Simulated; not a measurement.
# O8As2H4Rb2, PBE: a self-consistent calculation at fixed positions

Program: an electronic-structure code (development build), plane waves with its own PAW datasets. The cell is a known structure type with other elements put in, at an estimated volume. It was generated, and needn't be a real material.

## Input

Lengths are in Å, energies in eV and positions fractional. Keys for the starting density, mixing and convergence are left out.

```yaml
crystal:
  lattice:
    - [0.0, 5.331219, 3.617755]
    - [0.0, -5.331219, 3.617755]
    - [5.395161, 0.0, -3.617755]
  atoms:
    - { symbol: O, position: [0.2758, 0.0476, 0.0566] }
    - { symbol: O, position: [0.991, 0.2192, 0.9434] }
    - { symbol: O, position: [0.9692, 0.241, 0.4434] }
    - { symbol: O, position: [0.7976, 0.5258, 0.5566] }
    - { symbol: As, position: [0.0, 0.0, 0.0] }
    - { symbol: As, position: [0.75, 0.25, 0.5] }
    - { symbol: H, position: [0.2784, 0.915, 0.9128] }
    - { symbol: H, position: [0.0022, 0.3656, 0.0872] }
    - { symbol: H, position: [0.1156, 0.2522, 0.5872] }
    - { symbol: H, position: [0.665, 0.5284, 0.4128] }
    - { symbol: Rb, position: [0.5165, 0.5165, 0.0] }
    - { symbol: Rb, position: [0.2665, 0.7665, 0.5] }
    - { symbol: O, position: [0.9748, 0.0312, 0.2292] }
    - { symbol: O, position: [0.802, 0.7456, 0.7708] }
    - { symbol: O, position: [0.4956, 0.052, 0.2708] }
    - { symbol: O, position: [0.7812, 0.2248, 0.7292] }
kpoints:
  mp_grid: { grid: [4, 4, 4], shift: [0.5, 0.5, 0.5] }
magnetization:
  spin_polarized: false
scf:
  occupations: { method: fermi_dirac }
  lower_state_search: "off"
hamiltonian:
  pseudopotentials: { kind: paw }
  xc: pbe
basis:
  ecutwfc: 420
```

## Result

- Free energy: -20823.2839 eV per cell, -1301.4552 eV per atom (its zero depends on the PAW datasets)
- Energy extrapolated to zero smearing: -20823.2477 eV per cell
- Valence electrons: 100
- k-points at the start of the run: 15
- Spin: not polarised

Electrons near each atom are the smooth valence density's integral over a sphere (radii in Å: O 0.95, As 1.40, H 0.66, Rb 1.40). The spheres may overlap, only waves up to 11 Å⁻¹ are summed, and the values aren't ionic charges.

| Atom | Electrons |
|---|---|
| O 1 | 6.11 |
| O 2 | 6.11 |
| O 3 | 6.11 |
| O 4 | 6.11 |
| As 5 | 19.59 |
| As 6 | 19.59 |
| H 7 | 0.85 |
| H 8 | 0.85 |
| H 9 | 0.85 |
| H 10 | 0.85 |
| Rb 11 | 7.47 |
| Rb 12 | 7.47 |
| O 13 | 6.12 |
| O 14 | 6.12 |
| O 15 | 6.12 |
| O 16 | 6.12 |

Long-wave Fourier components of the smooth valence density, as its integral over the cell times exp(-iG·r), in electrons:

| h k l | d, Å | Re | Im |
|---|---|---|---|
| 0 1 0 | 5.235 | 18.9 | -20.5 |
| 0 1 -1 | 5.235 | 20.5 | 18.9 |
| 1 0 0 | 5.235 | 20.5 | 18.9 |
| 1 0 -1 | 5.235 | 18.9 | -20.5 |
| 1 -1 1 | 3.792 | 37.0 | 0.00 |
| 1 -1 -1 | 3.792 | 37.0 | 0.00 |
| 0 1 1 | 3.083 | 11.5 | -4.66 |
| 0 1 -2 | 3.083 | -4.66 | -11.5 |
| 1 0 1 | 3.083 | -4.66 | -11.5 |
| 1 0 -2 | 3.083 | 11.5 | -4.66 |
| 1 -2 0 | 3.059 | -6.56 | -13.6 |
| 1 -2 1 | 3.059 | 13.6 | -6.56 |
| 2 -1 0 | 3.059 | 13.6 | 6.56 |
| 2 -1 -1 | 3.059 | -6.56 | 13.6 |

This state isn't known to be the ground state.
